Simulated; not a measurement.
# AgSc, PBE: a self-consistent calculation at fixed positions

Program: an electronic-structure code (development build), plane waves with its own PAW datasets. The system is an isolated atom, molecule or cluster in a periodic box.

## Input

Lengths are in Å, energies in eV and positions fractional. Keys for the starting density, mixing and convergence are left out.

```yaml
crystal:
  lattice:
    - [12.301859, 0.0, 0.0]
    - [0.0, 10.28991, 0.0]
    - [0.0, 0.0, 9.604712]
  atoms:
    - { symbol: Ag, position: [0.634050552, 0.566620521, 0.469765], spin: 1.0 }
    - { symbol: Sc, position: [0.365949448, 0.433379479, 0.530235], spin: 1.0 }
kpoints:
  mp_grid: { grid: [1, 1, 1], shift: [0.0, 0.0, 0.0] }
magnetization:
  spin_polarized: true
scf:
  occupations: { method: fermi_dirac }
hamiltonian:
  pseudopotentials: { kind: paw }
  xc: pbe
basis:
  ecutwfc: 420
```

## Result

- Free energy: -9720.7659 eV per cell, -4860.3829 eV per atom (its zero depends on the PAW datasets)
- Energy extrapolated to zero smearing: -9720.7090 eV per cell
- Valence electrons: 30
- k-points at the start of the run: 1
- Spin: collinear
- Total spin moment of the cell: about 1.9 μB

Electrons near each atom are the smooth valence density's integral over a sphere (radii in Å: Ag 1.40, Sc 1.40). The spheres may overlap, only waves up to 11 Å⁻¹ are summed, and the values aren't ionic charges. The spin moments are the program's own, from other spheres that don't overlap.

| Atom | Electrons | Spin moment, μB |
|---|---|---|
| Ag 1 | 17.84 | 0.09 |
| Sc 2 | 9.27 | 1.27 |

Long-wave Fourier components of the smooth valence density, as its integral over the cell times exp(-iG·r), in electrons:

| h k l | d, Å | Re | Im |
|---|---|---|---|
| 1 0 0 | 12.302 | -19.4 | 6.23 |
| 0 1 0 | 10.290 | -26.1 | 3.38 |
| 0 0 1 | 9.605 | -27.8 | -1.57 |
| 1 1 0 | 7.893 | 8.59 | -7.82 |
| 1 -1 0 | 7.893 | 25.2 | -3.37 |
| 1 0 1 | 7.571 | 21.8 | -4.97 |
| 1 0 -1 | 7.571 | 14.2 | -7.03 |
| 0 1 1 | 7.021 | 26.3 | -1.85 |
| 0 1 -1 | 7.021 | 22.2 | -4.66 |
| 2 0 0 | 6.151 | -2.78 | -7.98 |
| 1 1 1 | 6.098 | -12.7 | 7.03 |
| 1 1 -1 | 6.098 | -3.33 | 7.96 |
| 1 -1 1 | 6.098 | -25.5 | 1.86 |
| 1 -1 -1 | 6.098 | -21.5 | 4.62 |

This state isn't known to be the ground state.
